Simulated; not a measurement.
# PbTiO3, a composed functional: a self-consistent calculation at fixed positions

Program: an electronic-structure code (development build), plane waves with its own PAW datasets. The cell is strained, with displaced atoms. It was generated, and needn't be a real material.

## Input

Lengths are in Å, energies in eV and positions fractional. Keys for the starting density, mixing and convergence are left out.

```yaml
crystal:
  lattice:
    - [3.817031, -0.000529, 0.000449]
    - [-0.000529, 3.810891, -0.001253]
    - [0.000478, -0.001334, 4.060811]
  atoms:
    - { symbol: Pb, position: [0.035956, 0.002366, 0.014894] }
    - { symbol: Ti, position: [0.468914, 0.499043, 0.52736] }
    - { symbol: O, position: [0.487712, 0.528854, 0.101152] }
    - { symbol: O, position: [0.50068, 0.999274, 0.636014] }
    - { symbol: O, position: [0.025484, 0.472697, 0.653864] }
kpoints:
  mp_grid: { grid: [3, 3, 3], shift: [0, 0, 0] }
magnetization:
  spin_polarized: false
scf:
  occupations: { method: fermi_dirac }
hamiltonian:
  pseudopotentials: { kind: paw }
  xc:
    exchange: pbe
    correlation: pbe
    exx: { coeff: 0.133, omega: 0.211 }
basis:
  ecutwfc: 420
```

## Result

The hybrid ran on the mesh above. Its free energy and density were then corrected to a 5×5×5 mesh, by adding the change that a PBE run showed between the two meshes.

- Free energy: -16112.9974 eV per cell, -3222.5995 eV per atom (its zero depends on the PAW datasets)
- Valence electrons: 44
- k-points at the start of the run: 14
- Spin: not polarised

Electrons near each atom are the smooth valence density's integral over a sphere (radii in Å: Pb 1.40, Ti 1.40, O 0.95). The spheres may overlap, only waves up to 11 Å⁻¹ are summed, and the values aren't ionic charges.

| Atom | Electrons |
|---|---|
| Pb 1 | 11.94 |
| Ti 2 | 12.47 |
| O 3 | 5.78 |
| O 4 | 5.77 |
| O 5 | 5.81 |

Long-wave Fourier components of the smooth valence density, as the integral over the cell of the density times exp(-iG·r), in electrons:

| h k l | d, Å | Re | Im |
|---|---|---|---|
| 0 0 1 | 4.061 | -1.26 | 5.63 |
| 1 0 0 | 3.817 | -4.46 | -4.86 |
| 0 1 0 | 3.811 | -4.15 | -0.11 |
| 1 0 1 | 2.782 | 10.7 | 0.90 |
| 1 0 -1 | 2.781 | 9.73 | -1.09 |
| 0 1 -1 | 2.780 | 8.63 | 0.53 |
| 0 1 1 | 2.778 | 10.7 | 1.40 |
| 1 -1 0 | 2.697 | 8.85 | 2.38 |
| 1 1 0 | 2.696 | 8.67 | -0.70 |
| 1 -1 1 | 2.247 | 6.00 | -9.16 |
| 1 1 -1 | 2.247 | 7.42 | 4.70 |
| 1 -1 -1 | 2.246 | 7.45 | 5.00 |
| 1 1 1 | 2.246 | 6.38 | -9.88 |
| 0 0 2 | 2.030 | 8.24 | -11.5 |

This state isn't known to be the ground state.
